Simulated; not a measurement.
# Au2Se8Cu2Pt, r2SCAN +U: a self-consistent calculation at fixed positions

Program: an electronic-structure code (development build), plane waves with its own PAW datasets. The cell is a crystal's, with a point defect. It was generated, and needn't be a real material.

## Input

Lengths are in Å, energies in eV and positions fractional. Keys for the starting density, mixing and convergence are left out.

```yaml
crystal:
  lattice:
    - [4.407414, 0.003354, 0.005574]
    - [0.005785, 7.609276, 0.034226]
    - [-0.469745, 0.036795, 8.183134]
  atoms:
    - { symbol: Au, position: [0.461028, 0.963532, 0.981141] }
    - { symbol: Au, position: [0.471719, 0.474474, 0.02159] }
    - { symbol: Se, position: [0.063128, 0.25809, 0.628255] }
    - { symbol: Se, position: [0.929768, 0.773902, 0.338759] }
    - { symbol: Se, position: [0.432664, 0.024141, 0.702] }
    - { symbol: Se, position: [0.607852, 0.526292, 0.325761] }
    - { symbol: Se, position: [0.55757, 0.025657, 0.311184] }
    - { symbol: Se, position: [0.432707, 0.503187, 0.711701] }
    - { symbol: Cu, position: [0.057917, 0.248934, 0.35765] }
    - { symbol: Cu, position: [0.019916, 0.730041, 0.658992] }
    - { symbol: Se, position: [0.131367, 0.231667, 0.04063] }
    - { symbol: Se, position: [0.850064, 0.760404, 0.928572] }
    - { symbol: Pt, position: [0.987128, 0.957569, 0.122091] }
kpoints:
  mp_grid: { grid: [4, 3, 3], shift: [0.0, 0.5, 0.0] }
magnetization:
  spin_polarized: false
scf:
  occupations: { method: fermi_dirac }
  lower_state_search: "off"
hamiltonian:
  pseudopotentials: { kind: paw }
  xc: r2scan
  hubbard:
    projectors: all-electron-ortho-atomic
    sites: [{ species: Cu, l: d, u_eff: 3.26 }]
total_charge: -1
basis:
  ecutwfc: 500
```

## Result

- Free energy: -95935.3933 eV per cell, -7379.6456 eV per atom (its zero depends on the PAW datasets)
- Energy extrapolated to zero smearing: -95935.3354 eV per cell
- Valence electrons: 223
- k-points at the start of the run: 19
- Spin: not polarised

Electrons near each atom are the smooth valence density's integral over a sphere (radii in Å: Au 1.40, Se 1.40, Cu 1.40, Pt 1.40). The spheres may overlap, only waves up to 11 Å⁻¹ are summed, and the values aren't ionic charges.

| Atom | Electrons |
|---|---|
| Au 1 | 18.42 |
| Au 2 | 17.95 |
| Se 3 | 15.06 |
| Se 4 | 15.33 |
| Se 5 | 15.14 |
| Se 6 | 15.03 |
| Se 7 | 15.06 |
| Se 8 | 15.03 |
| Cu 9 | 18.53 |
| Cu 10 | 18.41 |
| Se 11 | 15.46 |
| Se 12 | 15.50 |
| Pt 13 | 17.81 |

Eigenvalues of the Hubbard occupation matrices (for one spin):

- Cu 9 3d: 0.96 0.98 0.99 0.99 1.00
- Cu 10 3d: 0.97 0.99 0.99 0.99 0.99

Long-wave Fourier components of the smooth valence density, as its integral over the cell times exp(-iG·r), in electrons:

| h k l | d, Å | Re | Im |
|---|---|---|---|
| 0 0 1 | 8.184 | 15.0 | -8.24 |
| 0 1 0 | 7.609 | 17.5 | 3.39 |
| 0 1 1 | 5.598 | 1.59 | -3.98 |
| 0 1 -1 | 5.548 | 25.8 | 18.7 |
| 1 0 0 | 4.401 | 10.8 | -9.54 |
| 0 0 2 | 4.092 | -7.12 | -4.44 |
| 1 0 -1 | 3.970 | -40.4 | 7.70 |
| 1 1 0 | 3.813 | -21.8 | 1.41 |
| 1 -1 0 | 3.806 | 45.3 | -5.90 |
| 0 2 0 | 3.804 | 4.58 | 4.54 |
| 1 0 1 | 3.788 | 0.24 | -11.7 |
| 0 1 2 | 3.617 | -6.20 | -12.3 |
| 0 1 -2 | 3.590 | 8.79 | -4.16 |
| 1 -1 -1 | 3.523 | 10.6 | 16.1 |

This state isn't known to be the ground state.
